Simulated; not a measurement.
# Zn2O2CaSb2, a composed functional: a self-consistent calculation at fixed positions

Program: an electronic-structure code (development build), plane waves with its own PAW datasets. The cell is a known structure type with other elements put in, at an estimated volume. It was generated, and needn't be a real material.

## Input

Lengths are in Å, energies in eV and positions fractional. Keys for the starting density, mixing and convergence are left out.

```yaml
crystal:
  lattice:
    - [2.74438, 4.753404, 0.0]
    - [-2.74438, 4.753404, 0.0]
    - [0.0, 0.0, 8.12718]
  atoms:
    - { symbol: Zn, position: [0.6667, 0.6666, 0.7] }
    - { symbol: Zn, position: [0.3333, 0.3334, 0.3] }
    - { symbol: O, position: [0.6667, 0.6666, 0.45] }
    - { symbol: O, position: [0.3333, 0.3334, 0.55] }
    - { symbol: Ca, position: [0.0, 0.0, 0.0] }
    - { symbol: Sb, position: [0.6667, 0.6666, 0.25] }
    - { symbol: Sb, position: [0.3333, 0.3334, 0.75] }
kpoints:
  mp_grid: { grid: [3, 3, 1], shift: [0, 0, 0] }
magnetization:
  spin_polarized: false
scf:
  occupations: { method: fermi_dirac }
hamiltonian:
  pseudopotentials: { kind: paw }
  xc:
    exchange: pbe
    correlation: pbe
    exx: { coeff: 0.11, omega: 0.185 }
basis:
  ecutwfc: 420
```

## Result

The hybrid ran on the mesh above. Its free energy and density were then corrected to a 4×4×3 mesh, by adding the change that a PBE run showed between the two meshes.

- Free energy: -22556.2782 eV per cell, -3222.3255 eV per atom (its zero depends on the PAW datasets)
- Valence electrons: 76
- k-points at the start of the run: 4
- Spin: not polarised

Electrons near each atom are the smooth valence density's integral over a sphere (radii in Å: Zn 1.40, O 0.95, Ca 1.40, Sb 1.40). The spheres may overlap, only waves up to 11 Å⁻¹ are summed, and the values aren't ionic charges.

| Atom | Electrons |
|---|---|
| Zn 1 | 10.94 |
| Zn 2 | 10.94 |
| O 3 | 5.96 |
| O 4 | 5.96 |
| Ca 5 | 8.19 |
| Sb 6 | 14.02 |
| Sb 7 | 14.02 |

Long-wave Fourier components of the smooth valence density, as its integral over the cell times exp(-iG·r), in electrons:

| h k l | d, Å | Re | Im |
|---|---|---|---|
| 0 0 1 | 8.127 | -9.15 | 0.00 |
| 0 1 0 | 4.753 | -20.0 | 0.00 |
| 1 0 0 | 4.753 | -20.0 | 0.00 |
| 1 1 0 | 4.753 | -20.0 | 0.00 |
| 0 1 1 | 4.103 | 20.4 | 0.00 |
| 0 1 -1 | 4.103 | 8.92 | 0.00 |
| 1 0 1 | 4.103 | 20.4 | 0.00 |
| 1 0 -1 | 4.103 | 8.90 | 0.00 |
| 1 1 1 | 4.103 | 8.90 | 0.00 |
| 1 1 -1 | 4.103 | 20.4 | 0.00 |
| 0 0 2 | 4.064 | -22.2 | 0.00 |
| 0 1 2 | 3.089 | 21.9 | 0.00 |
| 0 1 -2 | 3.089 | 13.9 | 0.00 |
| 1 0 2 | 3.089 | 21.9 | 0.00 |

This state isn't known to be the ground state.
